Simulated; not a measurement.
# O6B2S2, PBEsol: a self-consistent calculation at fixed positions

Program: an electronic-structure code (development build), plane waves with its own PAW datasets. The cell is a known structure type with other elements put in, then strained and with its atoms displaced. It was generated, and needn't be a real material.

## Input

Lengths are in Å, energies in eV and positions fractional. Keys for the starting density, mixing and convergence are left out.

```yaml
crystal:
  lattice:
    - [4.874661, -0.003665, 0.057903]
    - [-2.440504, 4.12531, 0.026135]
    - [-2.376348, 1.444479, 5.246365]
  atoms:
    - { symbol: O, position: [0.999578, 0.770902, 0.737834] }
    - { symbol: O, position: [0.233009, 0.428993, 0.765747] }
    - { symbol: O, position: [0.512397, 0.054671, 0.722637] }
    - { symbol: O, position: [0.023156, 0.220532, 0.265718] }
    - { symbol: O, position: [0.748776, 0.55719, 0.243683] }
    - { symbol: O, position: [0.457852, 0.944845, 0.249967] }
    - { symbol: B, position: [0.234399, 0.747625, 0.743175] }
    - { symbol: B, position: [0.740066, 0.248656, 0.234028] }
    - { symbol: S, position: [0.011189, 0.055165, 0.96725] }
    - { symbol: S, position: [0.488908, 0.504331, 0.501955] }
kpoints:
  mp_grid: { grid: [5, 5, 4], shift: [0.5, 0.0, 0.5] }
magnetization:
  spin_polarized: false
scf:
  occupations: { method: fermi_dirac }
  lower_state_search: "off"
hamiltonian:
  pseudopotentials: { kind: paw }
  xc: pbesol
basis:
  ecutwfc: 420
```

## Result

- Free energy: -5432.4392 eV per cell, -543.2439 eV per atom (its zero depends on the PAW datasets)
- Energy extrapolated to zero smearing: -5432.3725 eV per cell
- Valence electrons: 54
- k-points at the start of the run: 50
- Spin: not polarised

Electrons near each atom are the smooth valence density's integral over a sphere (radii in Å: O 0.95, B 1.15, S 1.32). The spheres may overlap, only waves up to 11 Å⁻¹ are summed, and the values aren't ionic charges.

| Atom | Electrons |
|---|---|
| O 1 | 5.94 |
| O 2 | 5.77 |
| O 3 | 5.71 |
| O 4 | 5.69 |
| O 5 | 5.62 |
| O 6 | 5.70 |
| B 7 | 5.76 |
| B 8 | 4.74 |
| S 9 | 5.18 |
| S 10 | 4.90 |

Long-wave Fourier components of the smooth valence density, as its integral over the cell times exp(-iG·r), in electrons:

| h k l | d, Å | Re | Im |
|---|---|---|---|
| 0 0 1 | 5.255 | -1.10 | 0.77 |
| 1 0 0 | 4.085 | 0.81 | -2.06 |
| 1 -1 -1 | 4.051 | -1.41 | 1.22 |
| 0 1 0 | 3.963 | 1.72 | -1.28 |
| 1 -1 0 | 3.717 | -0.91 | -0.26 |
| 0 1 1 | 3.693 | -0.96 | -0.62 |
| 1 0 -1 | 3.650 | -4.21 | -1.48 |
| 1 0 1 | 2.921 | 13.1 | 1.03 |
| 1 -1 -2 | 2.864 | 12.7 | -0.78 |
| 0 1 -1 | 2.812 | 6.90 | -0.92 |
| 0 0 2 | 2.627 | -22.0 | -0.31 |
| 0 1 2 | 2.537 | 0.05 | -1.31 |
| 1 -1 1 | 2.530 | 2.08 | 0.27 |
| 1 0 -2 | 2.480 | -2.08 | -1.25 |

This state isn't known to be the ground state.
